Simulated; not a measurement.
# Pd2Cu2S10Rb2, r2SCAN: a self-consistent calculation at fixed positions

Program: an electronic-structure code (development build), plane waves with its own PAW datasets. The cell is a known structure type with other elements put in, at an estimated volume. It was generated, and needn't be a real material.

## Input

Lengths are in Å, energies in eV and positions fractional. Keys for the starting density, mixing and convergence are left out.

```yaml
crystal:
  lattice:
    - [5.979594, 0.0, 0.0]
    - [0.0, 6.949257, 0.0]
    - [-1.829088, 0.0, 8.403026]
  atoms:
    - { symbol: Pd, position: [0.5, 0.0, 0.5] }
    - { symbol: Pd, position: [0.5, 0.5, 0.5] }
    - { symbol: Cu, position: [0.1108, 0.25, 0.6099] }
    - { symbol: Cu, position: [0.8892, 0.75, 0.3901] }
    - { symbol: S, position: [0.724, 0.25, 0.6359] }
    - { symbol: S, position: [0.276, 0.75, 0.3641] }
    - { symbol: S, position: [0.7088, 0.25, 0.8933] }
    - { symbol: S, position: [0.2912, 0.75, 0.1067] }
    - { symbol: S, position: [0.0432, 0.75, 0.6597] }
    - { symbol: S, position: [0.9568, 0.25, 0.3403] }
    - { symbol: S, position: [0.3115, 0.9874, 0.7129] }
    - { symbol: S, position: [0.6885, 0.4874, 0.2871] }
    - { symbol: S, position: [0.6885, 0.0126, 0.2871] }
    - { symbol: S, position: [0.3115, 0.5126, 0.7129] }
    - { symbol: Rb, position: [0.2553, 0.25, 0.0493] }
    - { symbol: Rb, position: [0.7447, 0.75, 0.9507] }
kpoints:
  mp_grid: { grid: [3, 3, 2], shift: [0.5, 0.5, 0.0] }
magnetization:
  spin_polarized: false
scf:
  occupations: { method: fermi_dirac, width: 0.0497 }
  lower_state_search: "off"
hamiltonian:
  pseudopotentials: { kind: paw }
  xc: r2scan
basis:
  ecutwfc: 500
```

## Result

- Free energy: -42855.7079 eV per cell, -2678.4817 eV per atom (its zero depends on the PAW datasets)
- Energy extrapolated to zero smearing: -42855.7079 eV per cell
- Valence electrons: 152
- k-points at the start of the run: 8
- Spin: not polarised

Electrons near each atom are the smooth valence density's integral over a sphere (radii in Å: Pd 1.40, Cu 1.40, S 1.32, Rb 1.40). The spheres may overlap, only waves up to 11 Å⁻¹ are summed, and the values aren't ionic charges.

| Atom | Electrons |
|---|---|
| Pd 1 | 17.50 |
| Pd 2 | 17.50 |
| Cu 3 | 18.80 |
| Cu 4 | 18.80 |
| S 5 | 5.44 |
| S 6 | 5.44 |
| S 7 | 5.21 |
| S 8 | 5.21 |
| S 9 | 5.27 |
| S 10 | 5.27 |
| S 11 | 5.35 |
| S 12 | 5.35 |
| S 13 | 5.35 |
| S 14 | 5.35 |
| Rb 15 | 7.48 |
| Rb 16 | 7.48 |

Long-wave Fourier components of the smooth valence density, as its integral over the cell times exp(-iG·r), in electrons:

| h k l | d, Å | Re | Im |
|---|---|---|---|
| 0 0 1 | 8.403 | -56.0 | 0.00 |
| 1 0 0 | 5.843 | -7.44 | 0.00 |
| 1 0 -1 | 5.361 | -10.1 | 0.00 |
| 0 1 1 | 5.355 | 21.5 | 0.00 |
| 0 1 -1 | 5.355 | -21.5 | 0.00 |
| 1 1 0 | 4.472 | -14.2 | 0.00 |
| 1 -1 0 | 4.472 | 14.2 | 0.00 |
| 1 0 1 | 4.380 | 20.7 | 0.00 |
| 1 1 -1 | 4.245 | -3.41 | 0.00 |
| 1 -1 -1 | 4.245 | 3.41 | 0.00 |
| 0 0 2 | 4.202 | 27.9 | 0.00 |
| 1 0 -2 | 3.818 | 12.7 | 0.00 |
| 1 1 1 | 3.706 | 14.0 | 0.00 |
| 1 -1 1 | 3.706 | -14.0 | 0.00 |

This state isn't known to be the ground state.
